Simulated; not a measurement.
# NdCu2, r2SCAN: a self-consistent calculation at fixed positions

Program: an electronic-structure code (development build), plane waves with its own PAW datasets. The system is an isolated atom, molecule or cluster in a periodic box.

## Input

Lengths are in Å, energies in eV and positions fractional. Keys for the starting density, mixing and convergence are left out.

```yaml
crystal:
  lattice:
    - [13.522145, 0.0, 0.0]
    - [0.0, 13.522145, 0.0]
    - [0.0, 0.0, 13.522145]
  atoms:
    - { symbol: Nd, position: [0.5, 0.5, 0.5] }
    - { symbol: Cu, position: [0.354236185, 0.645763815, 0.418854045] }
    - { symbol: Cu, position: [0.354236185, 0.354236185, 0.418854045] }
kpoints:
  mp_grid: { grid: [1, 1, 1], shift: [0.0, 0.0, 0.0] }
magnetization:
  spin_polarized: false
scf:
  occupations: { method: fermi_dirac }
hamiltonian:
  pseudopotentials: { kind: paw }
  xc: r2scan
basis:
  ecutwfc: 500
```

## Result

- Free energy: -20597.3730 eV per cell, -6865.7910 eV per atom (its zero depends on the PAW datasets)
- Energy extrapolated to zero smearing: -20597.1364 eV per cell
- Valence electrons: 52
- k-points at the start of the run: 1 (the crystal's symmetry wasn't imposed)
- Spin: not polarised

Electrons near each atom are the smooth valence density's integral over a sphere (radii in Å: Nd 1.40, Cu 1.40). The spheres may overlap, only waves up to 11 Å⁻¹ are summed, and the values aren't ionic charges.

| Atom | Electrons |
|---|---|
| Nd 1 | 11.51 |
| Cu 2 | 18.10 |
| Cu 3 | 18.10 |

Long-wave Fourier components of the smooth valence density, as its integral over the cell times exp(-iG·r), in electrons:

| h k l | d, Å | Re | Im |
|---|---|---|---|
| 0 0 1 | 13.522 | -46.0 | -18.5 |
| 0 1 0 | 13.522 | -35.9 | 0.00 |
| 1 0 0 | 13.522 | -36.0 | -30.1 |
| 0 1 1 | 9.562 | 32.2 | 11.1 |
| 0 1 -1 | 9.562 | 32.2 | -11.1 |
| 1 0 1 | 9.562 | 17.9 | 37.0 |
| 1 0 -1 | 9.562 | 46.6 | 14.7 |
| 1 1 0 | 9.562 | 26.2 | 18.1 |
| 1 -1 0 | 9.562 | 26.2 | 18.1 |
| 1 1 1 | 7.807 | -15.1 | -22.3 |
| 1 1 -1 | 7.807 | -32.4 | -8.84 |
| 1 -1 1 | 7.807 | -15.1 | -22.3 |
| 1 -1 -1 | 7.807 | -32.4 | -8.84 |
| 0 0 2 | 6.761 | 30.5 | 30.7 |

This state isn't known to be the ground state.
